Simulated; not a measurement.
# Sr2Ni2N4, PBEsol: a self-consistent calculation at fixed positions

Program: an electronic-structure code (development build), plane waves with its own PAW datasets. The cell is a known structure type with other elements put in, then strained and with its atoms displaced. It was generated, and needn't be a real material.

## Input

Lengths are in Å, energies in eV and positions fractional. Keys for the starting density, mixing and convergence are left out.

```yaml
crystal:
  lattice:
    - [3.671649, -0.020363, 0.006482]
    - [1.882346, -8.388724, 0.017899]
    - [-0.007086, 0.007015, -4.005238]
  atoms:
    - { symbol: Sr, position: [0.34381, 0.325387, 0.766738] }
    - { symbol: Sr, position: [0.678238, 0.668416, 0.260031] }
    - { symbol: Ni, position: [0.080904, 0.88059, 0.756127] }
    - { symbol: Ni, position: [0.917455, 0.114557, 0.257824] }
    - { symbol: "N", position: [0.934805, 0.099742, 0.732931] }
    - { symbol: "N", position: [0.075023, 0.889792, 0.244187] }
    - { symbol: "N", position: [0.167936, 0.641741, 0.742899] }
    - { symbol: "N", position: [0.829111, 0.360738, 0.265866] }
kpoints:
  mp_grid: { grid: [5, 2, 5], shift: [0.5, 0.0, 0.5] }
magnetization:
  spin_polarized: false
scf:
  occupations: { method: gaussian, width: 0.0288 }
  lower_state_search: "off"
hamiltonian:
  pseudopotentials: { kind: paw }
  xc: pbesol
basis:
  ecutwfc: 420
```

## Result

- Free energy: -20107.0587 eV per cell, -2513.3823 eV per atom (its zero depends on the PAW datasets)
- Energy extrapolated to zero smearing: -20107.0563 eV per cell
- Valence electrons: 76
- k-points at the start of the run: 26
- Spin: not polarised

Electrons near each atom are the smooth valence density's integral over a sphere (radii in Å: Sr 1.40, Ni 1.38, N 1.02). The spheres may overlap, only waves up to 11 Å⁻¹ are summed, and the values aren't ionic charges.

| Atom | Electrons |
|---|---|
| Sr 1 | 8.13 |
| Sr 2 | 8.15 |
| Ni 3 | 18.12 |
| Ni 4 | 18.01 |
| N 5 | 4.74 |
| N 6 | 4.69 |
| N 7 | 4.55 |
| N 8 | 4.54 |

Long-wave Fourier components of the smooth valence density, as its integral over the cell times exp(-iG·r), in electrons:

| h k l | d, Å | Re | Im |
|---|---|---|---|
| 0 1 0 | 8.378 | 18.6 | 0.52 |
| 0 2 0 | 4.189 | -3.58 | -0.02 |
| 0 0 1 | 4.005 | -0.79 | -0.04 |
| 0 1 -1 | 3.618 | 10.8 | 0.43 |
| 0 1 1 | 3.609 | -10.9 | 0.60 |
| 1 1 0 | 3.595 | 32.7 | 0.88 |
| 1 0 0 | 3.578 | 30.3 | 0.36 |
| 1 2 0 | 3.084 | 23.0 | 0.45 |
| 1 -1 0 | 3.053 | 14.2 | -1.23 |
| 0 2 -1 | 2.900 | 20.8 | 2.85 |
| 0 2 1 | 2.890 | -21.2 | 1.31 |
| 0 3 0 | 2.793 | -3.79 | -0.60 |
| 1 1 -1 | 2.681 | 16.2 | 0.85 |
| 1 0 -1 | 2.672 | -22.7 | -1.16 |

This state isn't known to be the ground state.
